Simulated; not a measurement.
# Nb2Rb2Br6, PBE: a self-consistent calculation at fixed positions

Program: an electronic-structure code (development build), plane waves with its own PAW datasets. The cell is a slab in vacuum. It was generated, and needn't be a real material.

## Input

Lengths are in Å, energies in eV and positions fractional. Keys for the starting density, mixing and convergence are left out.

```yaml
crystal:
  lattice:
    - [7.487572, 0.0, 0.0]
    - [-0.112818, -6.377542, 0.0]
    - [0.0, 0.0, 23.45006462]
  atoms:
    - { symbol: Nb, position: [0.263464, 0.983787, 0.51163233] }
    - { symbol: Nb, position: [0.265528, 0.501889, 0.50849664] }
    - { symbol: Rb, position: [0.750809, 0.811093, 0.59606147] }
    - { symbol: Rb, position: [0.728246, 0.215715, 0.40393853] }
    - { symbol: Br, position: [0.056877, 0.25067, 0.54076252] }
    - { symbol: Br, position: [0.004882, 0.736127, 0.46550423] }
    - { symbol: Br, position: [0.275912, 0.261089, 0.41787486] }
    - { symbol: Br, position: [0.508862, 0.808548, 0.47047119] }
    - { symbol: Br, position: [0.533265, 0.247468, 0.56905494] }
    - { symbol: Br, position: [0.252967, 0.764251, 0.59180548] }
kpoints:
  mp_grid: { grid: [3, 3, 1], shift: [0.0, 0.5, 0.0] }
magnetization:
  spin_polarized: false
scf:
  occupations: { method: fermi_dirac }
hamiltonian:
  pseudopotentials: { kind: paw }
  xc: pbe
basis:
  ecutwfc: 420
efield:
  axis: 3
  dipole_correction: true
```

## Result

- Free energy: -32345.2921 eV per cell, -3234.5292 eV per atom (its zero depends on the PAW datasets)
- Energy extrapolated to zero smearing: -32345.0921 eV per cell
- Valence electrons: 86
- k-points at the start of the run: 5
- Spin: not polarised

Electrons near each atom are the smooth valence density's integral over a sphere (radii in Å: Nb 1.40, Rb 1.40, Br 1.40). The spheres may overlap, only waves up to 11 Å⁻¹ are summed, and the values aren't ionic charges.

| Atom | Electrons |
|---|---|
| Nb 1 | 11.68 |
| Nb 2 | 11.48 |
| Rb 3 | 7.44 |
| Rb 4 | 7.42 |
| Br 5 | 6.41 |
| Br 6 | 6.14 |
| Br 7 | 6.15 |
| Br 8 | 6.28 |
| Br 9 | 6.07 |
| Br 10 | 6.34 |

Long-wave Fourier components of the smooth valence density, as its integral over the cell times exp(-iG·r), in electrons:

| h k l | d, Å | Re | Im |
|---|---|---|---|
| 0 0 1 | 23.450 | -78.5 | 3.90 |
| 0 0 2 | 11.725 | 59.1 | -6.62 |
| 0 0 3 | 7.817 | -34.7 | 7.53 |
| 1 0 0 | 7.486 | -4.53 | -21.0 |
| 1 0 1 | 7.132 | 5.51 | 21.0 |
| 1 0 -1 | 7.132 | 2.09 | 21.9 |
| 0 1 0 | 6.378 | 5.91 | 0.46 |
| 1 0 2 | 6.310 | -5.03 | -21.8 |
| 1 0 -2 | 6.310 | 1.16 | -23.2 |
| 0 1 1 | 6.154 | -12.5 | 0.24 |
| 0 1 -1 | 6.154 | 2.45 | -1.94 |
| 0 0 4 | 5.862 | 13.5 | -6.79 |
| 0 1 2 | 5.602 | 13.6 | 0.17 |
| 0 1 -2 | 5.602 | -8.05 | 3.66 |

This state isn't known to be the ground state.
